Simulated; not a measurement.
# Co2O6BaV, r2SCAN: a self-consistent calculation at fixed positions

Program: an electronic-structure code (development build), plane waves with its own PAW datasets. The cell is a slab in vacuum. It was generated, and needn't be a real material.

## Input

Lengths are in Å, energies in eV and positions fractional. Keys for the starting density, mixing and convergence are left out.

```yaml
crystal:
  lattice:
    - [3.622839, 0.0, 0.0]
    - [-0.114016, -7.395915, 0.0]
    - [0.0, 0.0, 11.477785]
  atoms:
    - { symbol: Co, position: [0.476872, 0.758261, 0.241137], spin: 3.0 }
    - { symbol: Co, position: [0.458704, 0.227718, 0.254127], spin: 3.0 }
    - { symbol: O, position: [0.997059, 0.779904, 0.240793] }
    - { symbol: O, position: [0.470234, 0.787697, 0.086074] }
    - { symbol: O, position: [0.991631, 0.224543, 0.255568] }
    - { symbol: O, position: [0.518769, 0.228458, 0.079311] }
    - { symbol: Ba, position: [0.968166, 0.003777, 0.074081] }
    - { symbol: V, position: [0.99581, 0.487205, 0.089675], spin: 2.0 }
    - { symbol: O, position: [0.502855, 0.004101, 0.239691] }
    - { symbol: O, position: [0.495155, 0.494229, 0.243523] }
kpoints:
  mp_grid: { grid: [5, 3, 1], shift: [0.0, 0.5, 0.0] }
magnetization:
  spin_polarized: true
scf:
  occupations: { method: gaussian, width: 0.0333 }
hamiltonian:
  pseudopotentials: { kind: paw }
  xc: r2scan
basis:
  ecutwfc: 500
```

## Result

- Free energy: -22549.4417 eV per cell, -2254.9442 eV per atom (its zero depends on the PAW datasets)
- Energy extrapolated to zero smearing: -22549.4394 eV per cell
- Valence electrons: 93
- k-points at the start of the run: 8
- Spin: collinear
- Total spin moment of the cell: about 3.9 μB

Electrons near each atom are the smooth valence density's integral over a sphere (radii in Å: Co 1.39, O 0.95, Ba 1.40, V 1.40). The spheres may overlap, only waves up to 11 Å⁻¹ are summed, and the values aren't ionic charges. The spin moments are the program's own, from other spheres that don't overlap.

| Atom | Electrons | Spin moment, μB |
|---|---|---|
| Co 1 | 18.03 | 2.21 |
| Co 2 | 18.18 | 2.06 |
| O 3 | 5.71 | 0.33 |
| O 4 | 5.69 | 0.31 |
| O 5 | 5.72 | 0.35 |
| O 6 | 5.62 | 0.32 |
| Ba 7 | 7.64 | 0.03 |
| V 8 | 11.37 | -2.52 |
| O 9 | 5.80 | 0.31 |
| O 10 | 5.58 | 0.25 |

Long-wave Fourier components of the smooth valence density, as its integral over the cell times exp(-iG·r), in electrons:

| h k l | d, Å | Re | Im |
|---|---|---|---|
| 0 0 1 | 11.478 | 30.2 | -73.4 |
| 0 1 0 | 7.396 | 3.59 | -1.52 |
| 0 1 1 | 6.217 | -1.46 | -2.71 |
| 0 1 -1 | 6.217 | -0.08 | 3.91 |
| 0 0 2 | 5.739 | -37.9 | -28.0 |
| 0 1 2 | 4.534 | -1.68 | 1.75 |
| 0 1 -2 | 4.534 | -6.79 | -2.87 |
| 0 0 3 | 3.826 | -3.14 | 22.3 |
| 0 2 0 | 3.698 | -21.1 | 0.27 |
| 1 0 0 | 3.622 | -22.1 | -4.29 |
| 0 2 1 | 3.520 | 2.72 | 25.0 |
| 0 2 -1 | 3.520 | 4.15 | -20.7 |
| 1 0 1 | 3.454 | -2.59 | 24.2 |
| 1 0 -1 | 3.454 | 6.75 | -22.9 |

This state isn't known to be the ground state.
